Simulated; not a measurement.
# Re2S8P2, r2SCAN: a self-consistent calculation at fixed positions

Program: an electronic-structure code (development build), plane waves with its own PAW datasets. The cell is a known structure type with other elements put in, then strained and with its atoms displaced. It was generated, and needn't be a real material.

## Input

Lengths are in Å, energies in eV and positions fractional. Keys for the starting density, mixing and convergence are left out.

```yaml
crystal:
  lattice:
    - [5.69153, 0.013244, -0.063202]
    - [0.013385, 5.706602, 0.042544]
    - [-0.101957, 0.067905, 9.28158]
  atoms:
    - { symbol: Re, position: [0.493165, 0.99822, 0.491434] }
    - { symbol: S, position: [0.207248, 0.261494, 0.153485] }
    - { symbol: S, position: [0.818588, 0.730725, 0.108365] }
    - { symbol: S, position: [0.2097, 0.74487, 0.876465] }
    - { symbol: S, position: [0.802311, 0.268859, 0.857454] }
    - { symbol: Re, position: [0.974268, 0.971569, 0.996454] }
    - { symbol: S, position: [0.736018, 0.809845, 0.659762] }
    - { symbol: S, position: [0.298518, 0.223456, 0.640811] }
    - { symbol: S, position: [0.740174, 0.191509, 0.348298] }
    - { symbol: S, position: [0.257287, 0.826844, 0.341451] }
    - { symbol: P, position: [0.993443, 0.518549, 0.003433] }
    - { symbol: P, position: [0.995843, 0.998642, 0.48016] }
kpoints:
  mp_grid: { grid: [3, 3, 2], shift: [0.5, 0.5, 0.5] }
magnetization:
  spin_polarized: false
scf:
  occupations: { method: fermi_dirac, width: 0.0586 }
  lower_state_search: "off"
hamiltonian:
  pseudopotentials: { kind: paw }
  xc: r2scan
basis:
  ecutwfc: 500
```

## Result

- Free energy: -30521.3451 eV per cell, -2543.4454 eV per atom (its zero depends on the PAW datasets)
- Energy extrapolated to zero smearing: -30521.2762 eV per cell
- Valence electrons: 88
- k-points at the start of the run: 9
- Spin: not polarised

Electrons near each atom are the smooth valence density's integral over a sphere (radii in Å: Re 1.40, S 1.32, P 1.39). The spheres may overlap, only waves up to 11 Å⁻¹ are summed, and the values aren't ionic charges.

| Atom | Electrons |
|---|---|
| Re 1 | 14.06 |
| S 2 | 5.19 |
| S 3 | 6.35 |
| S 4 | 5.50 |
| S 5 | 5.34 |
| Re 6 | 14.32 |
| S 7 | 5.24 |
| S 8 | 5.29 |
| S 9 | 5.46 |
| S 10 | 5.53 |
| P 11 | 5.41 |
| P 12 | 4.54 |

Long-wave Fourier components of the smooth valence density, as its integral over the cell times exp(-iG·r), in electrons:

| h k l | d, Å | Re | Im |
|---|---|---|---|
| 0 0 1 | 9.279 | 2.21 | -1.05 |
| 0 1 0 | 5.706 | 29.4 | 2.18 |
| 1 0 0 | 5.690 | 10.7 | 1.51 |
| 1 0 -1 | 4.899 | 30.2 | 3.59 |
| 0 1 1 | 4.893 | -11.6 | 2.68 |
| 0 1 -1 | 4.829 | -9.95 | 5.94 |
| 1 0 1 | 4.804 | 26.0 | 1.98 |
| 0 0 2 | 4.640 | 21.7 | 2.38 |
| 1 1 0 | 4.039 | -1.55 | 4.41 |
| 1 -1 0 | 4.019 | -0.72 | -2.19 |
| 1 -1 -1 | 3.724 | 15.4 | -2.15 |
| 1 1 -1 | 3.711 | 15.8 | 3.89 |
| 1 1 1 | 3.696 | 13.8 | 3.08 |
| 1 -1 1 | 3.654 | 13.9 | 0.48 |

This state isn't known to be the ground state.
